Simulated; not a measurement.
# C2Ge2Sm, PBE: a self-consistent calculation at fixed positions

Program: an electronic-structure code (development build), plane waves with its own PAW datasets. The cell is a known structure type with other elements put in, then strained and with its atoms displaced. It was generated, and needn't be a real material.

## Input

Lengths are in Å, energies in eV and positions fractional. Keys for the starting density, mixing and convergence are left out.

```yaml
crystal:
  lattice:
    - [0.012691, 3.892351, 0.032465]
    - [4.031275, 0.012691, -0.08164]
    - [2.124576, 1.911724, -4.971958]
  atoms:
    - { symbol: C, position: [0.726645, 0.242775, 0.512795] }
    - { symbol: C, position: [0.250837, 0.775551, 0.503474] }
    - { symbol: Ge, position: [0.387683, 0.388941, 0.252005] }
    - { symbol: Ge, position: [0.589165, 0.614808, 0.724915] }
    - { symbol: Sm, position: [0.003759, 0.973755, 0.010301] }
kpoints:
  mp_grid: { grid: [5, 5, 4], shift: [0.0, 0.0, 0.0] }
magnetization:
  spin_polarized: false
scf:
  occupations: { method: fermi_dirac }
  lower_state_search: "off"
hamiltonian:
  pseudopotentials: { kind: paw }
  xc: pbe
basis:
  ecutwfc: 420
```

## Result

- Free energy: -17327.0740 eV per cell, -3465.4148 eV per atom (its zero depends on the PAW datasets)
- Energy extrapolated to zero smearing: -17326.7076 eV per cell
- Valence electrons: 52
- k-points at the start of the run: 51
- Spin: not polarised

Electrons near each atom are the smooth valence density's integral over a sphere (radii in Å: C 1.06, Ge 1.40, Sm 1.40). The spheres may overlap, only waves up to 11 Å⁻¹ are summed, and the values aren't ionic charges.

| Atom | Electrons |
|---|---|
| C 1 | 3.43 |
| C 2 | 3.46 |
| Ge 3 | 13.04 |
| Ge 4 | 13.15 |
| Sm 5 | 13.77 |

Long-wave Fourier components of the smooth valence density, as its integral over the cell times exp(-iG·r), in electrons:

| h k l | d, Å | Re | Im |
|---|---|---|---|
| 0 0 1 | 4.944 | 3.73 | -0.63 |
| 0 1 1 | 3.785 | -2.59 | 0.36 |
| 0 1 0 | 3.678 | -5.54 | 1.89 |
| 1 0 0 | 3.642 | -7.33 | -1.55 |
| 1 0 1 | 3.601 | -0.63 | -2.50 |
| 1 1 1 | 2.809 | 21.3 | 3.13 |
| 1 -1 0 | 2.789 | 22.0 | -0.50 |
| 0 1 2 | 2.604 | 22.7 | 2.26 |
| 1 0 -1 | 2.536 | 19.0 | 0.34 |
| 0 1 -1 | 2.501 | 18.6 | 0.58 |
| 1 0 2 | 2.495 | 21.9 | 2.22 |
| 1 -1 -1 | 2.473 | 10.3 | -0.25 |
| 0 0 2 | 2.472 | -6.21 | -3.73 |
| 1 1 2 | 2.460 | 4.00 | -1.57 |

This state isn't known to be the ground state.
